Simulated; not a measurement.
# Ge8Lu8Au7P, r2SCAN: a self-consistent calculation at fixed positions

Program: an electronic-structure code (development build), plane waves with its own PAW datasets. The cell is a crystal's, with a point defect. It was generated, and needn't be a real material.

## Input

Lengths are in Å, energies in eV and positions fractional. Keys for the starting density, mixing and convergence are left out.

```yaml
crystal:
  lattice:
    - [0.164436, 6.11785, 6.138058]
    - [6.050034, 0.071055, 6.23144]
    - [6.304268, 6.465466, -0.183179]
  atoms:
    - { symbol: Ge, position: [0.007042, 0.005657, 0.990288] }
    - { symbol: Ge, position: [0.996642, 0.015991, 0.501288] }
    - { symbol: Ge, position: [0.004322, 0.502045, 0.99669] }
    - { symbol: Ge, position: [0.991223, 0.498827, 0.513781] }
    - { symbol: Ge, position: [0.512554, 0.002586, 0.993702] }
    - { symbol: Ge, position: [0.503169, 0.004285, 0.492248] }
    - { symbol: Ge, position: [0.516683, 0.495805, 0.996776] }
    - { symbol: Ge, position: [0.50844, 0.510447, 0.481944] }
    - { symbol: Lu, position: [0.249044, 0.244092, 0.249341] }
    - { symbol: Lu, position: [0.24067, 0.253372, 0.751842] }
    - { symbol: Lu, position: [0.25445, 0.755959, 0.243203] }
    - { symbol: Lu, position: [0.254872, 0.754099, 0.744798] }
    - { symbol: Lu, position: [0.735377, 0.259619, 0.245665] }
    - { symbol: Lu, position: [0.744281, 0.253706, 0.753729] }
    - { symbol: Lu, position: [0.751675, 0.749037, 0.239113] }
    - { symbol: Lu, position: [0.751592, 0.744549, 0.744995] }
    - { symbol: Au, position: [0.136837, 0.117586, 0.111556] }
    - { symbol: Au, position: [0.125786, 0.123455, 0.623956] }
    - { symbol: Au, position: [0.136007, 0.626261, 0.118318] }
    - { symbol: Au, position: [0.121968, 0.631071, 0.62333] }
    - { symbol: Au, position: [0.632648, 0.111279, 0.12822] }
    - { symbol: P, position: [0.61198, 0.136123, 0.624343] }
    - { symbol: Au, position: [0.629693, 0.625714, 0.114423] }
    - { symbol: Au, position: [0.632107, 0.608669, 0.63277] }
kpoints:
  mp_grid: { grid: [3, 3, 3], shift: [0.0, 0.0, 0.0] }
magnetization:
  spin_polarized: false
scf:
  occupations: { method: fermi_dirac }
  lower_state_search: "off"
hamiltonian:
  pseudopotentials: { kind: paw }
  xc: r2scan
basis:
  ecutwfc: 500
```

## Result

- Free energy: -245289.6236 eV per cell, -10220.4010 eV per atom (its zero depends on the PAW datasets)
- Energy extrapolated to zero smearing: -245289.5012 eV per cell
- Valence electrons: 450
- k-points at the start of the run: 14
- Spin: not polarised

Electrons near each atom are the smooth valence density's integral over a sphere (radii in Å: Ge 1.40, Lu 1.40, Au 1.40, P 1.39). The spheres may overlap, only waves up to 11 Å⁻¹ are summed, and the values aren't ionic charges.

| Atom | Electrons |
|---|---|
| Ge 1 | 13.14 |
| Ge 2 | 13.00 |
| Ge 3 | 13.09 |
| Ge 4 | 13.14 |
| Ge 5 | 13.11 |
| Ge 6 | 13.03 |
| Ge 7 | 13.14 |
| Ge 8 | 13.03 |
| Lu 9 | 23.07 |
| Lu 10 | 23.13 |
| Lu 11 | 23.15 |
| Lu 12 | 23.14 |
| Lu 13 | 23.09 |
| Lu 14 | 23.16 |
| Lu 15 | 23.12 |
| Lu 16 | 23.12 |
| Au 17 | 18.29 |
| Au 18 | 18.34 |
| Au 19 | 18.21 |
| Au 20 | 18.24 |
| Au 21 | 18.34 |
| P 22 | 4.72 |
| Au 23 | 18.38 |
| Au 24 | 18.34 |

Long-wave Fourier components of the smooth valence density, as its integral over the cell times exp(-iG·r), in electrons:

| h k l | d, Å | Re | Im |
|---|---|---|---|
| 0 0 1 | 7.469 | 14.6 | -5.77 |
| 1 1 1 | 7.187 | 11.3 | 9.23 |
| 0 1 0 | 7.067 | -9.47 | 8.50 |
| 1 0 0 | 6.932 | 6.70 | -6.29 |
| 1 1 0 | 6.271 | 0.75 | -19.9 |
| 1 0 1 | 6.241 | -1.70 | 19.7 |
| 0 1 1 | 6.084 | 2.17 | -13.9 |
| 0 1 -1 | 4.523 | 11.5 | 5.03 |
| 1 1 2 | 4.511 | -12.0 | 2.14 |
| 1 0 -1 | 4.394 | -11.9 | -6.36 |
| 1 2 1 | 4.340 | 11.9 | 1.79 |
| 2 1 1 | 4.331 | -12.0 | 2.45 |
| 1 -1 0 | 4.217 | 11.6 | -7.39 |
| 1 0 2 | 3.881 | -2.02 | -12.8 |

This state isn't known to be the ground state.
